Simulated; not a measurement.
# Cr2As2, r2SCAN: a self-consistent calculation at fixed positions

Program: an electronic-structure code (development build), plane waves with its own PAW datasets. The cell is a known structure type with other elements put in, at an estimated volume. It was generated, and needn't be a real material.

## Input

Lengths are in Å, energies in eV and positions fractional. Keys for the starting density, mixing and convergence are left out.

```yaml
crystal:
  lattice:
    - [5.28334079, 2.6416704, 2.6416704]
    - [2.6416704, 5.28334079, 2.6416704]
    - [2.6416704, 2.6416704, 5.28334079]
  atoms:
    - { symbol: Cr, position: [0.0, 0.0, 0.0], spin: 3.0 }
    - { symbol: Cr, position: [0.5, 0.5, 0.5], spin: 3.0 }
    - { symbol: As, position: [0.25, 0.25, 0.25] }
    - { symbol: As, position: [0.75, 0.75, 0.75] }
kpoints:
  mp_grid: { grid: [6, 6, 6], shift: [0.5, 0.5, 0.5] }
magnetization:
  spin_polarized: true
scf:
  occupations: { method: fermi_dirac }
hamiltonian:
  pseudopotentials: { kind: paw }
  xc: r2scan
basis:
  ecutwfc: 500
```

## Result

- Free energy: -16495.6111 eV per cell, -4123.9028 eV per atom (its zero depends on the PAW datasets)
- Energy extrapolated to zero smearing: -16495.5858 eV per cell
- Valence electrons: 58
- k-points at the start of the run: 28
- Spin: collinear
- Total spin moment of the cell: about 6.1 μB

Electrons near each atom are the smooth valence density's integral over a sphere (radii in Å: Cr 1.40, As 1.40). The spheres may overlap, only waves up to 11 Å⁻¹ are summed, and the values aren't ionic charges. The spin moments are the program's own, from other spheres that don't overlap.

| Atom | Electrons | Spin moment, μB |
|---|---|---|
| Cr 1 | 13.06 | 3.16 |
| Cr 2 | 13.06 | 3.16 |
| As 3 | 14.24 | -0.26 |
| As 4 | 14.24 | -0.26 |

Long-wave Fourier components of the smooth valence density, as the integral over the cell of the density times exp(-iG·r), in electrons:

| h k l | d, Å | Re | Im |
|---|---|---|---|
| 2 2 2 | 3.050 | -1.50 | 0.00 |
| 1 1 0 | 3.050 | -1.50 | 0.00 |
| 0 1 1 | 3.050 | -1.50 | 0.00 |
| 1 0 1 | 3.050 | -1.50 | 0.00 |
| 1 1 2 | 2.642 | 35.4 | 0.00 |
| 1 2 1 | 2.642 | 35.4 | 0.00 |
| 2 1 1 | 2.642 | 35.4 | 0.00 |
| 3 3 2 | 1.868 | 25.6 | 0.00 |
| 2 3 3 | 1.868 | 25.6 | 0.00 |
| 3 2 3 | 1.868 | 25.6 | 0.00 |
| 0 1 -1 | 1.868 | 25.6 | 0.00 |
| 1 0 -1 | 1.868 | 25.6 | 0.00 |
| 1 -1 0 | 1.868 | 25.6 | 0.00 |
| 3 3 4 | 1.593 | -0.92 | 0.00 |

This state isn't known to be the ground state.
